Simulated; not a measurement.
# F3SCs2Ag, PBE: a self-consistent calculation at fixed positions

Program: an electronic-structure code (development build), plane waves with its own PAW datasets. The cell is a crystal's, with a point defect. It was generated, and needn't be a real material.

## Input

Lengths are in Å, energies in eV and positions fractional. Keys for the starting density, mixing and convergence are left out.

```yaml
crystal:
  lattice:
    - [0.013791, 4.656772, -0.031205]
    - [4.714976, 0.013791, 0.011141]
    - [2.347126, 2.383619, -7.369047]
  atoms:
    - { symbol: F, position: [0.175559, 0.161943, 0.675951] }
    - { symbol: S, position: [0.884558, 0.871132, 0.284106] }
    - { symbol: Cs, position: [0.304748, 0.372494, 0.277484] }
    - { symbol: Cs, position: [0.617633, 0.668863, 0.700711] }
    - { symbol: F, position: [0.48568, 0.978869, 0.006317] }
    - { symbol: F, position: [0.064937, 0.459134, 0.995001] }
    - { symbol: Ag, position: [0.001975, 0.978349, 0.978078] }
kpoints:
  mp_grid: { grid: [4, 4, 3], shift: [0.0, 0.5, 0.5] }
magnetization:
  spin_polarized: false
scf:
  occupations: { method: fermi_dirac }
  lower_state_search: "off"
hamiltonian:
  pseudopotentials: { kind: paw }
  xc: pbe
total_charge: -1
basis:
  ecutwfc: 420
```

## Result

- Free energy: -22255.4452 eV per cell, -3179.3493 eV per atom (its zero depends on the PAW datasets)
- Energy extrapolated to zero smearing: -22255.3845 eV per cell
- Valence electrons: 65
- k-points at the start of the run: 24
- Spin: not polarised

Electrons near each atom are the smooth valence density's integral over a sphere (radii in Å: F 0.96, S 1.32, Cs 1.40, Ag 1.40). The spheres may overlap, only waves up to 11 Å⁻¹ are summed, and the values aren't ionic charges.

| Atom | Electrons |
|---|---|
| F 1 | 6.67 |
| S 2 | 5.44 |
| Cs 3 | 6.79 |
| Cs 4 | 6.74 |
| F 5 | 6.66 |
| F 6 | 6.67 |
| Ag 7 | 18.09 |

Long-wave Fourier components of the smooth valence density, as its integral over the cell times exp(-iG·r), in electrons:

| h k l | d, Å | Re | Im |
|---|---|---|---|
| 0 0 1 | 7.359 | 23.4 | 2.77 |
| 0 1 0 | 4.496 | 15.6 | -0.19 |
| 0 1 1 | 4.484 | 14.2 | 5.30 |
| 1 0 1 | 4.457 | 14.1 | -1.49 |
| 1 0 0 | 4.423 | 15.4 | -7.59 |
| 0 0 2 | 3.679 | 11.4 | -0.44 |
| 0 1 -1 | 3.408 | 11.8 | -0.50 |
| 1 0 2 | 3.400 | 10.1 | 3.99 |
| 0 1 2 | 3.391 | 10.6 | 3.28 |
| 1 0 -1 | 3.355 | 11.2 | -2.19 |
| 1 1 1 | 3.323 | 17.5 | 3.17 |
| 1 -1 0 | 3.303 | 18.5 | 3.69 |
| 1 1 2 | 3.035 | -3.53 | 7.18 |
| 1 -1 1 | 3.028 | -1.34 | 5.71 |

This state isn't known to be the ground state.
